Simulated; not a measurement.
# Au2Cu2Sr4, PBE: a self-consistent calculation at fixed positions

Program: an electronic-structure code (development build), plane waves with its own PAW datasets. The cell is a known structure type with other elements put in, then strained and with its atoms displaced. It was generated, and needn't be a real material.

## Input

Lengths are in Å, energies in eV and positions fractional. Keys for the starting density, mixing and convergence are left out.

```yaml
crystal:
  lattice:
    - [3.949823, -0.01631, -0.023577]
    - [2.015806, -9.936175, -0.048059]
    - [0.032621, -0.020016, -5.460402]
  atoms:
    - { symbol: Au, position: [0.027896, 0.927786, 0.7024] }
    - { symbol: Au, position: [0.026622, 0.096361, 0.273065] }
    - { symbol: Cu, position: [0.83079, 0.401853, 0.726082] }
    - { symbol: Cu, position: [0.193805, 0.60785, 0.188716] }
    - { symbol: Sr, position: [0.204334, 0.579413, 0.734189] }
    - { symbol: Sr, position: [0.768647, 0.419526, 0.231875] }
    - { symbol: Sr, position: [0.369454, 0.204985, 0.75502] }
    - { symbol: Sr, position: [0.569723, 0.79878, 0.278119] }
kpoints:
  mp_grid: { grid: [5, 2, 4], shift: [0.5, 0.5, 0.0] }
magnetization:
  spin_polarized: false
scf:
  occupations: { method: fermi_dirac }
  lower_state_search: "off"
hamiltonian:
  pseudopotentials: { kind: paw }
  xc: pbe
basis:
  ecutwfc: 420
```

## Result

- Free energy: -53724.9464 eV per cell, -6715.6183 eV per atom (its zero depends on the PAW datasets)
- Energy extrapolated to zero smearing: -53724.8659 eV per cell
- Valence electrons: 116
- k-points at the start of the run: 20
- Spin: not polarised

Electrons near each atom are the smooth valence density's integral over a sphere (radii in Å: Au 1.40, Cu 1.40, Sr 1.40). The spheres may overlap, only waves up to 11 Å⁻¹ are summed, and the values aren't ionic charges.

| Atom | Electrons |
|---|---|
| Au 1 | 17.75 |
| Au 2 | 17.76 |
| Cu 3 | 18.70 |
| Cu 4 | 18.67 |
| Sr 5 | 8.32 |
| Sr 6 | 8.24 |
| Sr 7 | 8.10 |
| Sr 8 | 8.07 |

Long-wave Fourier components of the smooth valence density, as its integral over the cell times exp(-iG·r), in electrons:

| h k l | d, Å | Re | Im |
|---|---|---|---|
| 0 1 0 | 9.928 | -9.00 | -1.60 |
| 0 0 1 | 5.460 | -4.19 | 0.65 |
| 0 2 0 | 4.964 | 20.6 | -2.60 |
| 0 1 1 | 4.799 | 1.46 | 1.77 |
| 0 1 -1 | 4.770 | -20.1 | 3.54 |
| 1 1 0 | 3.880 | 24.8 | -8.15 |
| 1 0 0 | 3.868 | 34.2 | -7.51 |
| 0 2 1 | 3.686 | -38.4 | -3.86 |
| 0 2 -1 | 3.660 | 34.3 | -14.2 |
| 1 2 0 | 3.404 | -15.1 | -0.89 |
| 1 -1 0 | 3.379 | -8.31 | -0.72 |
| 0 3 0 | 3.309 | 1.83 | -0.60 |
| 1 1 1 | 3.182 | -1.77 | 5.32 |
| 1 0 1 | 3.171 | -14.5 | -1.92 |

This state isn't known to be the ground state.
